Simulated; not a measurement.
# Mn2O2Br2, r2SCAN +U: a self-consistent calculation at fixed positions

Program: an electronic-structure code (development build), plane waves with its own PAW datasets. The cell is a known structure type with other elements put in, then strained and with its atoms displaced. It was generated, and needn't be a real material.

## Input

Lengths are in Å, energies in eV and positions fractional. Keys for the starting density, mixing and convergence are left out.

```yaml
crystal:
  lattice:
    - [3.792603, 0.008865, -0.032078]
    - [0.008865, 3.90718, 0.05407]
    - [-0.060383, 0.101781, 7.169489]
  atoms:
    - { symbol: Mn, position: [0.963674, 0.510922, 0.17561] }
    - { symbol: Mn, position: [0.47121, 0.003721, 0.83859] }
    - { symbol: O, position: [0.977701, 0.967164, 0.979673] }
    - { symbol: O, position: [0.474201, 0.475055, 0.014651] }
    - { symbol: Br, position: [0.986636, 0.529324, 0.626102] }
    - { symbol: Br, position: [0.501736, 0.036299, 0.36178] }
kpoints:
  mp_grid: { grid: [5, 5, 3], shift: [0.0, 0.5, 0.5] }
magnetization:
  spin_polarized: true
scf:
  occupations: { method: fermi_dirac }
hamiltonian:
  pseudopotentials: { kind: paw }
  xc: r2scan
  hubbard:
    projectors: all-electron-ortho-atomic
    sites: [{ species: Mn, l: d, u_eff: 2.69 }]
basis:
  ecutwfc: 500
```

## Result

- Free energy: -14530.2462 eV per cell, -2421.7077 eV per atom (its zero depends on the PAW datasets)
- Energy extrapolated to zero smearing: -14530.1867 eV per cell
- Valence electrons: 56
- k-points at the start of the run: 38
- Spin: collinear
- Total spin moment of the cell: about 8.0 μB

Electrons near each atom are the smooth valence density's integral over a sphere (radii in Å: Mn 1.40, O 0.95, Br 1.40). The spheres may overlap, only waves up to 11 Å⁻¹ are summed, and the values aren't ionic charges. The spin moments are the program's own, from other spheres that don't overlap.

| Atom | Electrons | Spin moment, μB |
|---|---|---|
| Mn 1 | 13.65 | 4.21 |
| Mn 2 | 13.70 | 4.15 |
| O 3 | 5.52 | -0.54 |
| O 4 | 5.50 | -0.58 |
| Br 5 | 6.06 | -0.17 |
| Br 6 | 6.06 | -0.18 |

Long-wave Fourier components of the smooth valence density, as its integral over the cell times exp(-iG·r), in electrons:

| h k l | d, Å | Re | Im |
|---|---|---|---|
| 0 0 1 | 7.167 | 16.7 | -0.69 |
| 0 1 0 | 3.906 | -0.08 | 0.59 |
| 1 0 0 | 3.792 | -0.06 | 0.81 |
| 0 0 2 | 3.583 | -2.62 | 1.31 |
| 0 1 1 | 3.471 | 0.62 | 15.4 |
| 0 1 -1 | 3.390 | 1.42 | -14.4 |
| 1 0 -1 | 3.376 | -4.59 | 12.0 |
| 1 0 1 | 3.329 | 2.45 | -12.5 |
| 1 1 0 | 2.728 | -15.8 | 0.45 |
| 1 -1 0 | 2.714 | -14.8 | -6.14 |
| 0 1 2 | 2.678 | 2.35 | 22.4 |
| 1 0 -2 | 2.627 | -4.20 | 17.6 |
| 0 1 -2 | 2.604 | -0.25 | -21.8 |
| 1 0 2 | 2.583 | 2.01 | -18.6 |

This state isn't known to be the ground state.
